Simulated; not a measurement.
# Ce3Pd3Mg3, PBE: a self-consistent calculation at fixed positions

Program: an electronic-structure code (development build), plane waves with its own PAW datasets. The cell matches entry 1534570 of the Crystallography Open Database, at 0.994 times its volume per atom.

## Input

Lengths are in Å, energies in eV and positions fractional. Keys for the starting density, mixing and convergence are left out.

```yaml
crystal:
  lattice:
    - [3.828129, 6.630511, 0.0]
    - [-3.828129, 6.630511, 0.0]
    - [0.0, 0.0, 4.094746]
  atoms:
    - { symbol: Ce, position: [0.58362, 0.41638, 0.5] }
    - { symbol: Ce, position: [0.41638, 0.0, 0.5] }
    - { symbol: Ce, position: [0.0, 0.58362, 0.5] }
    - { symbol: Pd, position: [0.0, 0.0, 0.5] }
    - { symbol: Mg, position: [0.2375, 0.7625, 0.0] }
    - { symbol: Mg, position: [0.7625, 0.0, 0.0] }
    - { symbol: Mg, position: [0.0, 0.2375, 0.0] }
    - { symbol: Pd, position: [0.3333, 0.3334, 0.0] }
    - { symbol: Pd, position: [0.6667, 0.6666, 0.0] }
kpoints:
  mp_grid: { grid: [3, 3, 5], shift: [0.0, 0.0, 0.5] }
magnetization:
  spin_polarized: false
scf:
  occupations: { method: fermi_dirac }
  lower_state_search: "off"
hamiltonian:
  pseudopotentials: { kind: paw }
  xc: pbe
basis:
  ecutwfc: 420
```

## Result

- Free energy: -46421.9955 eV per cell, -5157.9995 eV per atom (its zero depends on the PAW datasets)
- Energy extrapolated to zero smearing: -46421.6166 eV per cell
- Valence electrons: 120
- k-points at the start of the run: 12
- Spin: not polarised

Electrons near each atom are the smooth valence density's integral over a sphere (radii in Å: Ce 1.40, Pd 1.40, Mg 1.40). The spheres may overlap, only waves up to 11 Å⁻¹ are summed, and the values aren't ionic charges.

| Atom | Electrons |
|---|---|
| Ce 1 | 9.30 |
| Ce 2 | 9.30 |
| Ce 3 | 9.30 |
| Pd 4 | 17.34 |
| Mg 5 | 9.05 |
| Mg 6 | 9.04 |
| Mg 7 | 9.05 |
| Pd 8 | 17.29 |
| Pd 9 | 17.29 |

Long-wave Fourier components of the smooth valence density, as its integral over the cell times exp(-iG·r), in electrons:

| h k l | d, Å | Re | Im |
|---|---|---|---|
| 0 1 0 | 6.630 | 3.53 | 0.00 |
| 1 1 0 | 6.630 | 3.55 | 0.00 |
| 1 0 0 | 6.630 | 3.55 | 0.00 |
| 0 0 1 | 4.095 | 17.7 | 0.00 |
| 1 2 0 | 3.828 | 26.6 | 2.50 |
| 1 -1 0 | 3.828 | 26.6 | 2.50 |
| 2 1 0 | 3.828 | 26.6 | -2.50 |
| 0 1 1 | 3.484 | -13.1 | 0.00 |
| 0 1 -1 | 3.484 | -13.1 | 0.00 |
| 1 0 1 | 3.484 | -13.1 | 0.00 |
| 1 0 -1 | 3.484 | -13.1 | 0.00 |
| 1 1 1 | 3.484 | -13.1 | 0.00 |
| 1 1 -1 | 3.484 | -13.1 | 0.00 |
| 0 2 0 | 3.315 | 3.41 | 0.00 |

This state isn't known to be the ground state.
